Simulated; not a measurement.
# AuRb2I6, r2SCAN: a self-consistent calculation at fixed positions

Program: an electronic-structure code (development build), plane waves with its own PAW datasets. The cell is a known structure type with other elements put in, then strained and with its atoms displaced. It was generated, and needn't be a real material.

## Input

Lengths are in Å, energies in eV and positions fractional. Keys for the starting density, mixing and convergence are left out.

```yaml
crystal:
  lattice:
    - [-0.130699, 5.718838, 5.70009]
    - [5.911541, -0.03568, 5.605071]
    - [5.902842, 5.615121, -0.026981]
  atoms:
    - { symbol: Au, position: [0.005361, 0.99753, 0.999219] }
    - { symbol: Rb, position: [0.247876, 0.264672, 0.230581] }
    - { symbol: Rb, position: [0.756998, 0.747763, 0.741067] }
    - { symbol: I, position: [0.753357, 0.245944, 0.250839] }
    - { symbol: I, position: [0.253549, 0.74465, 0.243219] }
    - { symbol: I, position: [0.253923, 0.745724, 0.746874] }
    - { symbol: I, position: [0.752827, 0.25562, 0.752175] }
    - { symbol: I, position: [0.244609, 0.253175, 0.756511] }
    - { symbol: I, position: [0.756737, 0.767701, 0.231628] }
kpoints:
  mp_grid: { grid: [3, 3, 3], shift: [0.0, 0.5, 0.0] }
magnetization:
  spin_polarized: false
scf:
  occupations: { method: fermi_dirac, width: 0.0163 }
  lower_state_search: "off"
hamiltonian:
  pseudopotentials: { kind: paw }
  xc: r2scan
basis:
  ecutwfc: 500
```

## Result

- Free energy: -64894.4452 eV per cell, -7210.4939 eV per atom (its zero depends on the PAW datasets)
- Energy extrapolated to zero smearing: -64894.4427 eV per cell
- Valence electrons: 139
- k-points at the start of the run: 14
- Spin: not polarised

Electrons near each atom are the smooth valence density's integral over a sphere (radii in Å: Au 1.40, Rb 1.40, I 1.40). The spheres may overlap, only waves up to 11 Å⁻¹ are summed, and the values aren't ionic charges.

| Atom | Electrons |
|---|---|
| Au 1 | 17.70 |
| Rb 2 | 7.43 |
| Rb 3 | 7.43 |
| I 4 | 15.03 |
| I 5 | 15.04 |
| I 6 | 15.03 |
| I 7 | 15.03 |
| I 8 | 15.04 |
| I 9 | 15.05 |

Long-wave Fourier components of the smooth valence density, as its integral over the cell times exp(-iG·r), in electrons:

| h k l | d, Å | Re | Im |
|---|---|---|---|
| 1 0 0 | 6.787 | 18.5 | -0.58 |
| 0 1 0 | 6.640 | 16.5 | 0.19 |
| 0 0 1 | 6.627 | 20.3 | 0.23 |
| 1 1 1 | 6.591 | 18.5 | -0.25 |
| 0 1 1 | 5.970 | 31.6 | -1.78 |
| 1 0 1 | 5.683 | 31.4 | -0.83 |
| 1 1 0 | 5.665 | 31.6 | 1.95 |
| 1 -1 0 | 4.166 | 0.21 | 2.84 |
| 1 0 -1 | 4.153 | 0.40 | -0.82 |
| 1 1 2 | 4.069 | 0.17 | 0.74 |
| 1 2 1 | 4.067 | 0.27 | 1.34 |
| 2 1 1 | 4.036 | 0.38 | 0.81 |
| 0 1 -1 | 3.989 | 0.46 | 2.11 |
| 1 -1 -1 | 3.615 | 13.4 | -0.62 |

This state isn't known to be the ground state.
